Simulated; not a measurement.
# Tl4Ca2O7, PBE: a self-consistent calculation at fixed positions

Program: an electronic-structure code (development build), plane waves with its own PAW datasets. The cell is a crystal's, with a point defect. It was generated, and needn't be a real material.

## Input

Lengths are in Å, energies in eV and positions fractional. Keys for the starting density, mixing and convergence are left out.

```yaml
crystal:
  lattice:
    - [3.364132, -0.015087, 0.065897]
    - [1.707068, -5.631589, 0.005334]
    - [-0.207649, -0.052508, -10.581381]
  atoms:
    - { symbol: Tl, position: [0.45324, 0.278311, 0.930426] }
    - { symbol: Tl, position: [0.646111, 0.731589, 0.432494] }
    - { symbol: Tl, position: [0.614262, 0.763491, 0.076842] }
    - { symbol: Tl, position: [0.351441, 0.275473, 0.588964] }
    - { symbol: Ca, position: [0.13578, 0.70861, 0.759022] }
    - { symbol: Ca, position: [0.954341, 0.225296, 0.249952] }
    - { symbol: O, position: [0.289166, 0.476001, 0.377081] }
    - { symbol: O, position: [0.711368, 0.571812, 0.882977] }
    - { symbol: O, position: [0.742504, 0.601906, 0.636752] }
    - { symbol: O, position: [0.310786, 0.431827, 0.105786] }
    - { symbol: O, position: [0.016791, 0.974807, 0.999679] }
    - { symbol: O, position: [0.922664, 0.994068, 0.486346] }
    - { symbol: O, position: [0.495527, 0.963146, 0.225196] }
kpoints:
  mp_grid: { grid: [6, 3, 2], shift: [0.5, 0.0, 0.5] }
magnetization:
  spin_polarized: true
scf:
  occupations: { method: fermi_dirac }
hamiltonian:
  pseudopotentials: { kind: paw }
  xc: pbe
total_charge: 2
basis:
  ecutwfc: 420
```

## Result

- Free energy: -53395.8374 eV per cell, -4107.3721 eV per atom (its zero depends on the PAW datasets)
- Energy extrapolated to zero smearing: -53395.7367 eV per cell
- Valence electrons: 112
- k-points at the start of the run: 18
- Spin: collinear, with every site's spin moment under 0.01 μB

Electrons near each atom are the smooth valence density's integral over a sphere (radii in Å: Tl 1.40, Ca 1.40, O 0.95). The spheres may overlap, only waves up to 11 Å⁻¹ are summed, and the values aren't ionic charges.

| Atom | Electrons |
|---|---|
| Tl 1 | 11.25 |
| Tl 2 | 11.21 |
| Tl 3 | 11.40 |
| Tl 4 | 11.02 |
| Ca 5 | 8.74 |
| Ca 6 | 8.57 |
| O 7 | 5.47 |
| O 8 | 5.55 |
| O 9 | 5.56 |
| O 10 | 5.52 |
| O 11 | 5.52 |
| O 12 | 5.46 |
| O 13 | 5.65 |

Long-wave Fourier components of the smooth valence density, as its integral over the cell times exp(-iG·r), in electrons:

| h k l | d, Å | Re | Im |
|---|---|---|---|
| 0 0 1 | 10.575 | 2.82 | -4.81 |
| 0 1 0 | 5.624 | -8.37 | 5.02 |
| 0 0 2 | 5.287 | 14.7 | -1.77 |
| 0 1 1 | 4.986 | -0.54 | -11.4 |
| 0 1 -1 | 4.944 | 3.29 | 9.20 |
| 0 1 2 | 3.872 | 1.70 | -2.43 |
| 0 1 -2 | 3.833 | 4.56 | 3.80 |
| 0 0 3 | 3.525 | 0.90 | 2.07 |
| 1 1 0 | 3.229 | -9.90 | 4.19 |
| 1 0 0 | 3.213 | -11.9 | 1.72 |
| 1 1 -1 | 3.119 | 13.4 | -3.77 |
| 1 0 -1 | 3.110 | -6.82 | -3.29 |
| 1 1 1 | 3.059 | -4.85 | 3.22 |
| 1 0 1 | 3.040 | -2.24 | 1.67 |

This state isn't known to be the ground state.
